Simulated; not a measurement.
# P2Ir2Ba, PBE: a self-consistent calculation at fixed positions

Program: an electronic-structure code (development build), plane waves with its own PAW datasets. The cell matches entry 1531850 of the Crystallography Open Database, at 0.992 times its volume per atom.

## Input

Lengths are in Å, energies in eV and positions fractional. Keys for the starting density, mixing and convergence are left out.

```yaml
crystal:
  lattice:
    - [0.0, 3.934748, 0.0]
    - [3.934748, 0.0, 0.0]
    - [1.967374, 1.967374, -6.268076]
  atoms:
    - { symbol: P, position: [0.3523, 0.3523, 0.2954] }
    - { symbol: P, position: [0.6477, 0.6477, 0.7046] }
    - { symbol: Ir, position: [0.75, 0.25, 0.5] }
    - { symbol: Ir, position: [0.25, 0.75, 0.5] }
    - { symbol: Ba, position: [0.0, 0.0, 0.0] }
kpoints:
  mp_grid: { grid: [5, 5, 3], shift: [0.5, 0.5, 0.5] }
magnetization:
  spin_polarized: false
scf:
  occupations: { method: fermi_dirac }
  lower_state_search: "off"
hamiltonian:
  pseudopotentials: { kind: paw }
  xc: pbe
basis:
  ecutwfc: 420
```

## Result

- Free energy: -31335.8239 eV per cell, -6267.1648 eV per atom (its zero depends on the PAW datasets)
- Energy extrapolated to zero smearing: -31335.7872 eV per cell
- Valence electrons: 54
- k-points at the start of the run: 24
- Spin: not polarised

Electrons near each atom are the smooth valence density's integral over a sphere (radii in Å: P 1.39, Ir 1.40, Ba 1.40). The spheres may overlap, only waves up to 11 Å⁻¹ are summed, and the values aren't ionic charges.

| Atom | Electrons |
|---|---|
| P 1 | 5.19 |
| P 2 | 5.19 |
| Ir 3 | 16.37 |
| Ir 4 | 16.37 |
| Ba 5 | 7.41 |

Long-wave Fourier components of the smooth valence density, as its integral over the cell times exp(-iG·r), in electrons:

| h k l | d, Å | Re | Im |
|---|---|---|---|
| 0 0 1 | 6.268 | -24.5 | 0.00 |
| 0 1 0 | 3.754 | 1.67 | 0.00 |
| 0 1 1 | 3.754 | 1.67 | 0.00 |
| 1 0 0 | 3.754 | 1.67 | 0.00 |
| 1 0 1 | 3.754 | 1.67 | 0.00 |
| 0 0 2 | 3.134 | 20.9 | 0.00 |
| 0 1 2 | 2.865 | 5.99 | 0.00 |
| 0 1 -1 | 2.865 | 5.99 | 0.00 |
| 1 0 2 | 2.865 | 5.99 | 0.00 |
| 1 0 -1 | 2.865 | 5.99 | 0.00 |
| 1 1 1 | 2.782 | -12.5 | 0.00 |
| 1 -1 0 | 2.782 | -12.5 | 0.00 |
| 1 1 0 | 2.543 | 18.3 | 0.00 |
| 1 1 2 | 2.543 | 18.3 | 0.00 |

This state isn't known to be the ground state.
